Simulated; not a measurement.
# As2Pt2La2, r2SCAN: a self-consistent calculation at fixed positions

Program: an electronic-structure code (development build), plane waves with its own PAW datasets. The cell is a known structure type with other elements put in, at an estimated volume, with no exact symmetry. It was generated, and needn't be a real material.

## Input

Lengths are in Å, energies in eV and positions fractional. Keys for the starting density, mixing and convergence are left out.

```yaml
crystal:
  lattice:
    - [0.01160902, 4.22923131, -0.08857219]
    - [4.23277657, 0.01160902, -0.116414]
    - [2.33002612, 2.27854627, -7.35198484]
  atoms:
    - { symbol: As, position: [0.011969, 0.990736, 0.005098] }
    - { symbol: As, position: [0.793106, 0.248561, 0.504434] }
    - { symbol: Pt, position: [0.150108, 0.183939, 0.674997] }
    - { symbol: Pt, position: [0.94274, 0.43248, 0.153954] }
    - { symbol: La, position: [0.575862, 0.570078, 0.833152] }
    - { symbol: La, position: [0.300603, 0.840088, 0.344843] }
kpoints:
  mp_grid: { grid: [5, 5, 3], shift: [0.5, 0.5, 0.5] }
magnetization:
  spin_polarized: false
scf:
  occupations: { method: fermi_dirac }
  lower_state_search: "off"
hamiltonian:
  pseudopotentials: { kind: paw }
  xc: r2scan
basis:
  ecutwfc: 500
```

## Result

- Free energy: -47339.9432 eV per cell, -7889.9905 eV per atom (its zero depends on the PAW datasets)
- Energy extrapolated to zero smearing: -47339.9027 eV per cell
- Valence electrons: 88
- k-points at the start of the run: 38
- Spin: not polarised

Electrons near each atom are the smooth valence density's integral over a sphere (radii in Å: As 1.40, Pt 1.40, La 1.40). The spheres may overlap, only waves up to 11 Å⁻¹ are summed, and the values aren't ionic charges.

| Atom | Electrons |
|---|---|
| As 1 | 14.69 |
| As 2 | 14.57 |
| Pt 3 | 17.35 |
| Pt 4 | 17.33 |
| La 5 | 8.23 |
| La 6 | 8.22 |

Long-wave Fourier components of the smooth valence density, as the integral over the cell of the density times exp(-iG·r), in electrons:

| h k l | d, Å | Re | Im |
|---|---|---|---|
| 0 0 1 | 7.236 | 1.31 | 1.41 |
| 0 1 1 | 4.121 | 6.53 | 20.8 |
| 1 0 1 | 4.104 | 16.8 | -6.85 |
| 1 0 0 | 4.011 | 28.4 | 1.42 |
| 0 1 0 | 3.998 | 2.85 | -21.4 |
| 0 0 2 | 3.618 | 5.98 | -14.0 |
| 0 1 2 | 3.272 | -6.16 | -0.16 |
| 1 0 2 | 3.248 | 6.88 | -7.33 |
| 1 0 -1 | 3.114 | 3.27 | 4.08 |
| 0 1 -1 | 3.095 | -7.91 | 4.85 |
| 1 1 1 | 2.994 | 0.53 | 3.91 |
| 1 -1 0 | 2.983 | 0.18 | 3.37 |
| 1 1 2 | 2.838 | 13.6 | 21.5 |
| 1 -1 -1 | 2.768 | 14.0 | -26.3 |

This state isn't known to be the ground state.
